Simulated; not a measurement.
# Cu2S4, PBE: a self-consistent calculation at fixed positions

Program: an electronic-structure code (development build), plane waves with its own PAW datasets. The cell is a known structure type with other elements put in, at an estimated volume. It was generated, and needn't be a real material.

## Input

Lengths are in Å, energies in eV and positions fractional. Keys for the starting density, mixing and convergence are left out.

```yaml
crystal:
  lattice:
    - [6.7580148, 0.0, 0.0]
    - [-1.68950421, 2.92631004, 0.0]
    - [0.0, 0.0, 5.0950587]
  atoms:
    - { symbol: Cu, position: [0.0, 0.0, 0.0] }
    - { symbol: Cu, position: [0.5, 0.0, 0.0] }
    - { symbol: S, position: [0.33335, 0.3333, 0.7299] }
    - { symbol: S, position: [0.83335, 0.3333, 0.7299] }
    - { symbol: S, position: [0.16665, 0.6667, 0.2701] }
    - { symbol: S, position: [0.66665, 0.6667, 0.2701] }
kpoints:
  mp_grid: { grid: [3, 6, 4], shift: [0.0, 0.0, 0.5] }
magnetization:
  spin_polarized: true
  magnetic_field: -92.27
scf:
  occupations: { method: methfessel_paxton, width: 0.2078 }
hamiltonian:
  pseudopotentials: { kind: paw }
  xc: pbe
basis:
  ecutwfc: 420
```

## Result

- Free energy: -16857.1336 eV per cell, -2809.5223 eV per atom (its zero depends on the PAW datasets)
- Energy extrapolated to zero smearing: -16857.1290 eV per cell
- Valence electrons: 62
- k-points at the start of the run: 36
- Spin: collinear
- Total spin moment of the cell: about -0.1 μB

Electrons near each atom are the smooth valence density's integral over a sphere (radii in Å: Cu 1.40, S 1.32). The spheres may overlap, only waves up to 11 Å⁻¹ are summed, and the values aren't ionic charges. The spin moments are the program's own, from other spheres that don't overlap.

| Atom | Electrons | Spin moment, μB |
|---|---|---|
| Cu 1 | 18.72 | -0.02 |
| Cu 2 | 18.72 | -0.02 |
| S 3 | 5.14 | -0.02 |
| S 4 | 5.14 | -0.02 |
| S 5 | 5.14 | -0.02 |
| S 6 | 5.14 | -0.02 |

Long-wave Fourier components of the smooth valence density, as the integral over the cell of the density times exp(-iG·r), in electrons:

| h k l | d, Å | Re | Im |
|---|---|---|---|
| 0 0 1 | 5.095 | 31.8 | 0.00 |
| 0 1 0 | 2.926 | 23.8 | 0.00 |
| 2 -1 0 | 2.926 | 23.8 | 0.00 |
| 2 0 0 | 2.926 | 23.8 | 0.00 |
| 0 0 2 | 2.547 | 19.5 | 0.00 |
| 0 1 1 | 2.538 | 33.2 | 0.00 |
| 0 1 -1 | 2.538 | 20.8 | 0.00 |
| 2 -1 1 | 2.538 | 33.2 | 0.00 |
| 2 -1 -1 | 2.538 | 20.8 | 0.00 |
| 2 0 1 | 2.538 | 20.8 | 0.00 |
| 2 0 -1 | 2.538 | 33.2 | 0.00 |
| 0 1 2 | 1.921 | 22.6 | 0.00 |
| 0 1 -2 | 1.921 | 23.7 | 0.00 |
| 2 -1 2 | 1.921 | 22.6 | 0.00 |

This state isn't known to be the ground state.
